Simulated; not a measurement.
# YRh3B, PBE: a self-consistent calculation at fixed positions

Program: an electronic-structure code (development build), plane waves with its own PAW datasets. The cell is a known structure type with other elements put in, at an estimated volume. It was generated, and needn't be a real material.

## Input

Lengths are in Å, energies in eV and positions fractional. Keys for the starting density, mixing and convergence are left out.

```yaml
crystal:
  lattice:
    - [4.021771, 0.0, 0.0]
    - [0.0, 4.021771, 0.0]
    - [0.0, 0.0, 4.021771]
  atoms:
    - { symbol: "Y", position: [0.0, 0.0, 0.0] }
    - { symbol: Rh, position: [0.0, 0.5, 0.5] }
    - { symbol: Rh, position: [0.5, 0.0, 0.5] }
    - { symbol: Rh, position: [0.5, 0.5, 0.0] }
    - { symbol: B, position: [0.5, 0.5, 0.5] }
kpoints:
  mp_grid: { grid: [5, 5, 5], shift: [0.0, 0.0, 0.0] }
magnetization:
  spin_polarized: false
scf:
  occupations: { method: fermi_dirac }
  lower_state_search: "off"
hamiltonian:
  pseudopotentials: { kind: paw }
  xc: pbe
basis:
  ecutwfc: 420
```

## Result

- Free energy: -23216.4021 eV per cell, -4643.2804 eV per atom (its zero depends on the PAW datasets)
- Energy extrapolated to zero smearing: -23216.3599 eV per cell
- Valence electrons: 65
- k-points at the start of the run: 10
- Spin: not polarised

Electrons near each atom are the smooth valence density's integral over a sphere (radii in Å: Y 1.40, Rh 1.40, B 1.15). The spheres may overlap, only waves up to 11 Å⁻¹ are summed, and the values aren't ionic charges.

| Atom | Electrons |
|---|---|
| Y 1 | 9.24 |
| Rh 2 | 16.78 |
| Rh 3 | 16.78 |
| Rh 4 | 16.78 |
| B 5 | 3.90 |

Long-wave Fourier components of the smooth valence density, as its integral over the cell times exp(-iG·r), in electrons:

| h k l | d, Å | Re | Im |
|---|---|---|---|
| 0 0 1 | 4.022 | -7.89 | 0.00 |
| 0 1 0 | 4.022 | -7.89 | 0.00 |
| 1 0 0 | 4.022 | -7.89 | 0.00 |
| 0 1 1 | 2.844 | -4.04 | 0.00 |
| 0 1 -1 | 2.844 | -4.04 | 0.00 |
| 1 0 1 | 2.844 | -4.04 | 0.00 |
| 1 0 -1 | 2.844 | -4.04 | 0.00 |
| 1 1 0 | 2.844 | -4.04 | 0.00 |
| 1 -1 0 | 2.844 | -4.04 | 0.00 |
| 1 1 1 | 2.322 | 27.4 | 0.00 |
| 1 1 -1 | 2.322 | 27.4 | 0.00 |
| 1 -1 1 | 2.322 | 27.4 | 0.00 |
| 1 -1 -1 | 2.322 | 27.4 | 0.00 |
| 0 0 2 | 2.011 | 23.5 | 0.00 |

This state isn't known to be the ground state.
